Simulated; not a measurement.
# H2Y, a composed functional: a self-consistent calculation at fixed positions

Program: an electronic-structure code (development build), plane waves with its own PAW datasets. The cell is a known structure type with other elements put in, at an estimated volume. It was generated, and needn't be a real material.

## Input

Lengths are in Å, energies in eV and positions fractional. Keys for the starting density, mixing and convergence are left out.

```yaml
crystal:
  lattice:
    - [-1.799404, 1.799404, 2.404653]
    - [1.799404, -1.799404, 2.404653]
    - [1.799404, 1.799404, -2.404653]
  atoms:
    - { symbol: H, position: [0.75, 0.25, 0.5] }
    - { symbol: H, position: [0.25, 0.75, 0.5] }
    - { symbol: "Y", position: [0.0, 0.0, 0.0] }
kpoints:
  mp_grid: { grid: [4, 4, 4], shift: [0, 0, 0] }
magnetization:
  spin_polarized: false
scf:
  occupations: { method: fermi_dirac, width: 0.0117 }
hamiltonian:
  pseudopotentials: { kind: paw }
  xc:
    exchange: hjs_pbesol
    correlation: pbesol
    exx: { coeff: 0.197, omega: 0.199 }
basis:
  ecutwfc: 420
```

## Result

The hybrid ran on the mesh above. Its free energy and density were then corrected to a 6×6×7 mesh, by adding the change that a PBEsol run showed between the two meshes.

- Free energy: -3842.5268 eV per cell, -1280.8423 eV per atom (its zero depends on the PAW datasets)
- Valence electrons: 13
- k-points at the start of the run: 13
- Spin: not polarised

Electrons near each atom are the smooth valence density's integral over a sphere (radii in Å: H 0.66, Y 1.40). The spheres may overlap, only waves up to 11 Å⁻¹ are summed, and the values aren't ionic charges.

| Atom | Electrons |
|---|---|
| H 1 | 0.72 |
| H 2 | 0.72 |
| Y 3 | 9.04 |

Long-wave Fourier components of the smooth valence density, as the integral over the cell of the density times exp(-iG·r), in electrons:

| h k l | d, Å | Re | Im |
|---|---|---|---|
| 0 1 0 | 2.881 | 4.98 | 0.00 |
| 0 1 -1 | 2.881 | 4.98 | 0.00 |
| 1 0 0 | 2.881 | 4.98 | 0.00 |
| 1 0 -1 | 2.881 | 4.98 | 0.00 |
| 0 0 1 | 2.545 | 2.97 | 0.00 |
| 1 -1 0 | 2.545 | 2.97 | 0.00 |
| 1 1 -1 | 2.405 | 2.72 | 0.00 |
| 1 -1 1 | 1.799 | 3.08 | 0.00 |
| 1 -1 -1 | 1.799 | 3.08 | 0.00 |
| 0 2 -1 | 1.748 | 2.87 | 0.00 |
| 1 1 0 | 1.748 | 2.88 | 0.00 |
| 1 1 -2 | 1.748 | 2.88 | 0.00 |
| 2 0 -1 | 1.748 | 2.87 | 0.00 |
| 0 1 1 | 1.526 | 1.34 | 0.00 |

This state isn't known to be the ground state.
